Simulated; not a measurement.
# ErBi, PBE: a self-consistent calculation at fixed positions

Program: an electronic-structure code (development build), plane waves with its own PAW datasets. The cell is a known structure type with other elements put in, then strained and with its atoms displaced. It was generated, and needn't be a real material.

## Input

Lengths are in Å, energies in eV and positions fractional. Keys for the starting density, mixing and convergence are left out.

```yaml
crystal:
  lattice:
    - [0.181498, 3.207788, 3.423841]
    - [3.084882, 0.146974, 3.458365]
    - [3.127886, 3.285316, 0.10397]
  atoms:
    - { symbol: Er, position: [0.991839, 0.916792, 0.044646] }
    - { symbol: Bi, position: [0.43419, 0.459432, 0.488225] }
kpoints:
  mp_grid: { grid: [5, 5, 5], shift: [0.0, 0.0, 0.0] }
magnetization:
  spin_polarized: false
scf:
  occupations: { method: fermi_dirac }
  lower_state_search: "off"
hamiltonian:
  pseudopotentials: { kind: paw }
  xc: pbe
basis:
  ecutwfc: 420
```

## Result

- Free energy: -24483.7117 eV per cell, -12241.8559 eV per atom (its zero depends on the PAW datasets)
- Energy extrapolated to zero smearing: -24483.4309 eV per cell
- Valence electrons: 37
- k-points at the start of the run: 63
- Spin: not polarised

Electrons near each atom are the smooth valence density's integral over a sphere (radii in Å: Er 1.40, Bi 1.40). The spheres may overlap, only waves up to 11 Å⁻¹ are summed, and the values aren't ionic charges.

| Atom | Electrons |
|---|---|
| Er 1 | 19.99 |
| Bi 2 | 13.05 |

Long-wave Fourier components of the smooth valence density, as its integral over the cell times exp(-iG·r), in electrons:

| h k l | d, Å | Re | Im |
|---|---|---|---|
| 1 1 1 | 3.845 | 8.57 | -1.95 |
| 0 0 1 | 3.687 | 6.03 | -5.24 |
| 0 1 0 | 3.605 | 4.79 | 5.66 |
| 1 0 0 | 3.550 | 7.41 | -2.95 |
| 1 1 0 | 3.386 | 20.2 | 14.0 |
| 1 0 1 | 3.166 | 22.0 | 0.51 |
| 0 1 1 | 3.008 | 21.5 | 6.03 |
| 2 1 1 | 2.335 | 13.6 | 9.25 |
| 1 2 1 | 2.297 | 11.1 | 13.3 |
| 0 1 -1 | 2.291 | 13.6 | 9.53 |
| 1 1 2 | 2.264 | 15.3 | 4.02 |
| 1 0 -1 | 2.203 | 15.7 | 5.43 |
| 1 -1 0 | 2.106 | 14.4 | -4.20 |
| 2 2 1 | 2.058 | 6.23 | 3.65 |

This state isn't known to be the ground state.
